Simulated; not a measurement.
# SmN2C, a composed functional: a self-consistent calculation at fixed positions

Program: an electronic-structure code (development build), plane waves with its own PAW datasets. The cell is a known structure type with other elements put in, then strained and with its atoms displaced. It was generated, and needn't be a real material.

## Input

Lengths are in Å, energies in eV and positions fractional. Keys for the starting density, mixing and convergence are left out.

```yaml
crystal:
  lattice:
    - [1.978084, 3.440979, -0.009316]
    - [-1.962287, 3.431858, -4.8e-05]
    - [-1.979237, 1.134093, 4.981326]
  atoms:
    - { symbol: Sm, position: [0.510247, 0.991618, 0.50555] }
    - { symbol: "N", position: [0.067115, 0.853393, 0.240606] }
    - { symbol: "N", position: [0.921894, 0.162129, 0.757493] }
    - { symbol: C, position: [0.996173, 0.005641, 0.002675] }
kpoints:
  mp_grid: { grid: [5, 6, 4], shift: [0.0, 0.5, 0.0] }
magnetization:
  spin_polarized: false
scf:
  occupations: { method: fermi_dirac }
  lower_state_search: standard
hamiltonian:
  pseudopotentials: { kind: paw }
  xc: { exchange: r2scan, correlation: pbesol }
basis:
  ecutwfc: 500
```

## Result

- Free energy: -9292.1552 eV per cell, -2323.0388 eV per atom (its zero depends on the PAW datasets)
- Energy extrapolated to zero smearing: -9292.1231 eV per cell
- Valence electrons: 30
- k-points at the start of the run: 60
- Spin: not polarised

Electrons near each atom are the smooth valence density's integral over a sphere (radii in Å: Sm 1.40, N 1.02, C 1.06). The spheres may overlap, only waves up to 11 Å⁻¹ are summed, and the values aren't ionic charges.

| Atom | Electrons |
|---|---|
| Sm 1 | 13.73 |
| N 2 | 5.47 |
| N 3 | 5.41 |
| C 4 | 5.43 |

Long-wave Fourier components of the smooth valence density, as its integral over the cell times exp(-iG·r), in electrons:

| h k l | d, Å | Re | Im |
|---|---|---|---|
| 0 0 1 | 4.978 | -8.82 | 0.40 |
| 1 1 0 | 3.351 | -0.66 | -0.01 |
| 1 0 0 | 3.334 | -0.43 | 0.91 |
| 0 1 1 | 3.328 | -0.80 | -0.57 |
| 1 0 -1 | 3.120 | 14.9 | -0.07 |
| 1 1 1 | 3.119 | 15.2 | -0.52 |
| 0 1 0 | 3.100 | 15.3 | 0.20 |
| 1 1 -1 | 2.532 | 6.44 | 0.24 |
| 0 1 2 | 2.522 | 6.22 | -0.14 |
| 1 0 1 | 2.517 | 6.67 | -0.82 |
| 0 0 2 | 2.489 | 3.01 | -0.65 |
| 1 0 -2 | 2.257 | -9.36 | -0.04 |
| 1 1 2 | 2.251 | -9.14 | 0.45 |
| 0 1 -1 | 2.244 | -8.98 | -0.33 |

This state isn't known to be the ground state.
